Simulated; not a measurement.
# H2Y2C, PBE: a self-consistent calculation at fixed positions

Program: an electronic-structure code (development build), plane waves with its own PAW datasets. The cell is strained, with displaced atoms. It was generated, and needn't be a real material.

## Input

Lengths are in Å, energies in eV and positions fractional. Keys for the starting density, mixing and convergence are left out.

```yaml
crystal:
  lattice:
    - [1.773715, 3.060126, 0.043584]
    - [-1.7955, 3.072703, 0.080654]
    - [-0.060817, 0.117677, 5.871649]
  atoms:
    - { symbol: H, position: [0.353734, 0.363269, 0.589053] }
    - { symbol: H, position: [0.632058, 0.774608, 0.420525] }
    - { symbol: "Y", position: [0.312448, 0.349957, 0.211582] }
    - { symbol: "Y", position: [0.644988, 0.632544, 0.751975] }
    - { symbol: C, position: [0.001392, 0.975551, 0.994089] }
kpoints:
  mp_grid: { grid: [6, 6, 3], shift: [0.5, 0.0, 0.0] }
magnetization:
  spin_polarized: false
scf:
  occupations: { method: gaussian, width: 0.0279 }
  lower_state_search: "off"
hamiltonian:
  pseudopotentials: { kind: paw }
  xc: pbe
basis:
  ecutwfc: 420
```

## Result

- Free energy: -7981.9619 eV per cell, -1596.3924 eV per atom (its zero depends on the PAW datasets)
- Energy extrapolated to zero smearing: -7981.9616 eV per cell
- Valence electrons: 28
- k-points at the start of the run: 54
- Spin: not polarised

Electrons near each atom are the smooth valence density's integral over a sphere (radii in Å: H 0.66, Y 1.40, C 1.06). The spheres may overlap, only waves up to 11 Å⁻¹ are summed, and the values aren't ionic charges.

| Atom | Electrons |
|---|---|
| H 1 | 0.71 |
| H 2 | 0.71 |
| Y 3 | 9.09 |
| Y 4 | 9.10 |
| C 5 | 3.75 |

Long-wave Fourier components of the smooth valence density, as its integral over the cell times exp(-iG·r), in electrons:

| h k l | d, Å | Re | Im |
|---|---|---|---|
| 0 0 1 | 5.867 | 4.32 | 0.44 |
| 0 1 0 | 3.093 | -4.77 | 0.27 |
| 1 0 0 | 3.075 | -3.91 | -0.81 |
| 1 1 0 | 3.064 | -2.11 | 0.00 |
| 0 0 2 | 2.934 | -6.54 | -2.11 |
| 0 1 1 | 2.780 | -4.86 | -1.49 |
| 1 1 1 | 2.762 | 10.5 | 2.87 |
| 1 0 1 | 2.727 | -4.81 | -2.07 |
| 1 0 -1 | 2.721 | 9.99 | 0.05 |
| 0 1 -1 | 2.694 | 8.25 | 0.03 |
| 1 1 -1 | 2.673 | -5.56 | -0.91 |
| 0 1 2 | 2.170 | 3.08 | 1.68 |
| 1 1 2 | 2.163 | 5.35 | 1.61 |
| 1 0 2 | 2.125 | 1.90 | 0.74 |

This state isn't known to be the ground state.
